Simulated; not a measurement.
# SCu, a composed functional: a self-consistent calculation at fixed positions

Program: an electronic-structure code (development build), plane waves with its own PAW datasets. The system is an isolated atom, molecule or cluster in a periodic box.

## Input

Lengths are in Å, energies in eV and positions fractional. Keys for the starting density, mixing and convergence are left out.

```yaml
crystal:
  lattice:
    - [13.801183, 0.0, 0.0]
    - [0.0, 10.279542, 0.0]
    - [0.0, 0.0, 11.196547]
  atoms:
    - { symbol: S, position: [0.82746, 0.3525, 0.153239] }
    - { symbol: Cu, position: [0.027782, 0.415541, 0.080844] }
kpoints:
  mp_grid: { grid: [1, 1, 1], shift: [0.0, 0.0, 0.0] }
magnetization:
  spin_polarized: false
scf:
  occupations: { method: gaussian, width: 0.0187 }
  lower_state_search: "off"
hamiltonian:
  pseudopotentials: { kind: paw }
  xc: { exchange: slater, correlation: none }
basis:
  ecutwfc: 420
```

## Result

- Free energy: -7315.2887 eV per cell, -3657.6443 eV per atom (its zero depends on the PAW datasets)
- Energy extrapolated to zero smearing: -7315.2803 eV per cell
- Valence electrons: 25
- k-points at the start of the run: 1
- Spin: not polarised

Electrons near each atom are the smooth valence density's integral over a sphere (radii in Å: S 1.32, Cu 1.40). The spheres may overlap, only waves up to 11 Å⁻¹ are summed, and the values aren't ionic charges.

| Atom | Electrons |
|---|---|
| S 1 | 4.71 |
| Cu 2 | 17.79 |

Long-wave Fourier components of the smooth valence density, as its integral over the cell times exp(-iG·r), in electrons:

| h k l | d, Å | Re | Im |
|---|---|---|---|
| 1 0 0 | 13.801 | 21.0 | 2.13 |
| 0 0 1 | 11.197 | 19.3 | -13.7 |
| 0 1 0 | 10.280 | -19.2 | -13.8 |
| 1 0 1 | 8.695 | 19.6 | -10.7 |
| 1 0 -1 | 8.695 | 14.6 | 11.0 |
| 1 1 0 | 8.244 | -14.6 | -11.3 |
| 1 -1 0 | 8.244 | -19.1 | 10.8 |
| 0 1 1 | 7.572 | -23.2 | -0.21 |
| 0 1 -1 | 7.572 | -7.38 | -20.5 |
| 2 0 0 | 6.901 | 13.8 | -1.60 |
| 1 1 1 | 6.639 | -20.0 | -1.79 |
| 1 1 -1 | 6.639 | -6.34 | -14.4 |
| 1 -1 1 | 6.639 | -9.70 | 20.2 |
| 1 -1 -1 | 6.639 | -19.6 | -1.18 |

This state isn't known to be the ground state.
